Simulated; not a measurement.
# RhAgMn2N, PBE: a self-consistent calculation at fixed positions

Program: an electronic-structure code (development build), plane waves with its own PAW datasets. The cell is a crystal's, with a point defect. It was generated, and needn't be a real material.

## Input

Lengths are in Å, energies in eV and positions fractional. Keys for the starting density, mixing and convergence are left out.

```yaml
crystal:
  lattice:
    - [3.958028, -0.003216, 0.00952]
    - [-0.003216, 3.956101, -0.005466]
    - [0.00952, -0.005466, 3.937973]
  atoms:
    - { symbol: Rh, position: [0.963662, 0.056867, 0.984653] }
    - { symbol: Ag, position: [0.012513, 0.529106, 0.476848] }
    - { symbol: Mn, position: [0.508067, 0.033272, 0.495937] }
    - { symbol: Mn, position: [0.512423, 0.466709, 0.985657] }
    - { symbol: "N", position: [0.468132, 0.438459, 0.477426] }
kpoints:
  mp_grid: { grid: [5, 5, 5], shift: [0.5, 0.0, 0.0] }
magnetization:
  spin_polarized: false
scf:
  occupations: { method: fermi_dirac }
  lower_state_search: "off"
hamiltonian:
  pseudopotentials: { kind: paw }
  xc: pbe
basis:
  ecutwfc: 420
```

## Result

- Free energy: -22171.7186 eV per cell, -4434.3437 eV per atom (its zero depends on the PAW datasets)
- Energy extrapolated to zero smearing: -22171.5914 eV per cell
- Valence electrons: 71
- k-points at the start of the run: 63
- Spin: not polarised

Electrons near each atom are the smooth valence density's integral over a sphere (radii in Å: Rh 1.40, Ag 1.40, Mn 1.40, N 1.02). The spheres may overlap, only waves up to 11 Å⁻¹ are summed, and the values aren't ionic charges.

| Atom | Electrons |
|---|---|
| Rh 1 | 16.26 |
| Ag 2 | 18.72 |
| Mn 3 | 15.50 |
| Mn 4 | 14.98 |
| N 5 | 5.42 |

Long-wave Fourier components of the smooth valence density, as its integral over the cell times exp(-iG·r), in electrons:

| h k l | d, Å | Re | Im |
|---|---|---|---|
| 1 0 0 | 3.958 | -0.40 | 2.55 |
| 0 1 0 | 3.956 | -6.03 | -8.32 |
| 0 0 1 | 3.938 | -5.65 | -0.67 |
| 1 -1 0 | 2.800 | -0.75 | -0.72 |
| 1 0 1 | 2.798 | 0.53 | 3.12 |
| 1 1 0 | 2.796 | 1.29 | 7.49 |
| 0 1 -1 | 2.795 | 3.81 | -6.33 |
| 0 1 1 | 2.787 | 5.02 | -2.53 |
| 1 0 -1 | 2.785 | 1.52 | 5.08 |
| 1 -1 1 | 2.288 | 29.9 | 7.55 |
| 1 1 1 | 2.281 | 32.3 | -3.27 |
| 1 1 -1 | 2.278 | 31.0 | -8.85 |
| 1 -1 -1 | 2.276 | 30.6 | 2.23 |
| 2 0 0 | 1.979 | 30.7 | 0.52 |

This state isn't known to be the ground state.
